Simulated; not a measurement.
# SmCd, a composed functional: a self-consistent calculation at fixed positions

Program: an electronic-structure code (development build), plane waves with its own PAW datasets. The cell is a known structure type with other elements put in, at an estimated volume. It was generated, and needn't be a real material.

## Input

Lengths are in Å, energies in eV and positions fractional. Keys for the starting density, mixing and convergence are left out.

```yaml
crystal:
  lattice:
    - [0.0, 3.022828, 3.022828]
    - [3.022828, 0.0, 3.022828]
    - [3.022828, 3.022828, 0.0]
  atoms:
    - { symbol: Sm, position: [0.0, 0.0, 0.0], spin: 5.0 }
    - { symbol: Cd, position: [0.5, 0.5, 0.5] }
kpoints:
  mp_grid: { grid: [3, 3, 3], shift: [0, 0, 0] }
magnetization:
  spin_polarized: true
scf:
  occupations: { method: fermi_dirac }
hamiltonian:
  pseudopotentials: { kind: paw }
  xc:
    exchange: pbe
    correlation: pbe
    exx: { coeff: 0.17, omega: 0.195 }
basis:
  ecutwfc: 420
```

## Result

The hybrid ran on the mesh above. Its free energy and density were then corrected to a 5×5×5 mesh, by adding the change that a PBE run showed between the two meshes.

- Free energy: -16502.4016 eV per cell, -8251.2008 eV per atom (its zero depends on the PAW datasets)
- Valence electrons: 36
- Spin: collinear
- Total spin moment of the cell: about 6.8 μB

Electrons near each atom are the smooth valence density's integral over a sphere (radii in Å: Sm 1.40, Cd 1.40). The spheres may overlap, only waves up to 11 Å⁻¹ are summed, and the values aren't ionic charges. The spin moments are the program's own, from other spheres that don't overlap.

| Atom | Electrons | Spin moment, μB |
|---|---|---|
| Sm 1 | 13.83 | 5.76 |
| Cd 2 | 18.93 | 0.08 |

Long-wave Fourier components of the smooth valence density, as its integral over the cell times exp(-iG·r), in electrons:

| h k l | d, Å | Re | Im |
|---|---|---|---|
| 0 0 1 | 3.490 | -4.78 | 0.00 |
| 0 1 0 | 3.490 | -4.78 | 0.00 |
| 1 0 0 | 3.490 | -4.78 | 0.00 |
| 1 1 1 | 3.490 | -4.77 | 0.00 |
| 0 1 1 | 3.023 | 22.3 | 0.00 |
| 1 0 1 | 3.023 | 22.3 | 0.00 |
| 1 1 0 | 3.023 | 22.3 | 0.00 |
| 0 1 -1 | 2.138 | 15.8 | 0.00 |
| 1 0 -1 | 2.138 | 15.8 | 0.00 |
| 1 1 2 | 2.138 | 15.8 | 0.00 |
| 1 2 1 | 2.138 | 15.8 | 0.00 |
| 1 -1 0 | 2.138 | 15.8 | 0.00 |
| 2 1 1 | 2.138 | 15.8 | 0.00 |
| 0 1 2 | 1.823 | -3.72 | 0.00 |

This state isn't known to be the ground state. An open f shell has many self-consistent states, and a run often ends in a higher one.
